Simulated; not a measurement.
# Ta, PBE: a self-consistent calculation at fixed positions

Program: an electronic-structure code (development build), plane waves with its own PAW datasets. The cell is a known structure type with other elements put in, at an estimated volume. It was generated, and needn't be a real material.

## Input

Lengths are in Å, energies in eV and positions fractional. Keys for the starting density, mixing and convergence are left out.

```yaml
crystal:
  lattice:
    - [-1.701788, 1.701788, 1.701788]
    - [1.701788, -1.701788, 1.701788]
    - [1.701788, 1.701788, -1.701788]
  atoms:
    - { symbol: Ta, position: [0.0, 0.0, 0.0] }
kpoints:
  mp_grid: { grid: [7, 7, 7], shift: [0.5, 0.5, 0.5] }
magnetization:
  spin_polarized: false
scf:
  occupations: { method: fermi_dirac }
  lower_state_search: "off"
hamiltonian:
  pseudopotentials: { kind: paw }
  xc: pbe
basis:
  ecutwfc: 420
```

## Result

- Free energy: -9932.2009 eV per cell, -9932.2009 eV per atom (its zero depends on the PAW datasets)
- Energy extrapolated to zero smearing: -9932.1763 eV per cell
- Valence electrons: 13
- k-points at the start of the run: 20
- Spin: not polarised

Electrons near each atom are the smooth valence density's integral over a sphere (radii in Å: Ta 1.40). The spheres may overlap, only waves up to 11 Å⁻¹ are summed, and the values aren't ionic charges.

| Atom | Electrons |
|---|---|
| Ta 1 | 11.16 |

Long-wave Fourier components of the smooth valence density, as its integral over the cell times exp(-iG·r), in electrons:

| h k l | d, Å | Re | Im |
|---|---|---|---|
| 1 0 -1 | 2.407 | 4.78 | 0.00 |
| 1 -1 0 | 2.407 | 4.78 | 0.00 |
| 0 0 1 | 2.407 | 4.78 | 0.00 |
| 0 1 0 | 2.407 | 4.78 | 0.00 |
| 0 1 -1 | 2.407 | 4.78 | 0.00 |
| 1 0 0 | 2.407 | 4.78 | 0.00 |
| 1 -1 -1 | 1.702 | 2.37 | 0.00 |
| 1 1 -1 | 1.702 | 2.37 | 0.00 |
| 1 -1 1 | 1.702 | 2.37 | 0.00 |
| 0 1 1 | 1.389 | 1.17 | 0.00 |
| 0 1 -2 | 1.389 | 1.17 | 0.00 |
| 0 2 -1 | 1.389 | 1.17 | 0.00 |
| 1 0 1 | 1.389 | 1.17 | 0.00 |
| 1 0 -2 | 1.389 | 1.17 | 0.00 |

This state isn't known to be the ground state.
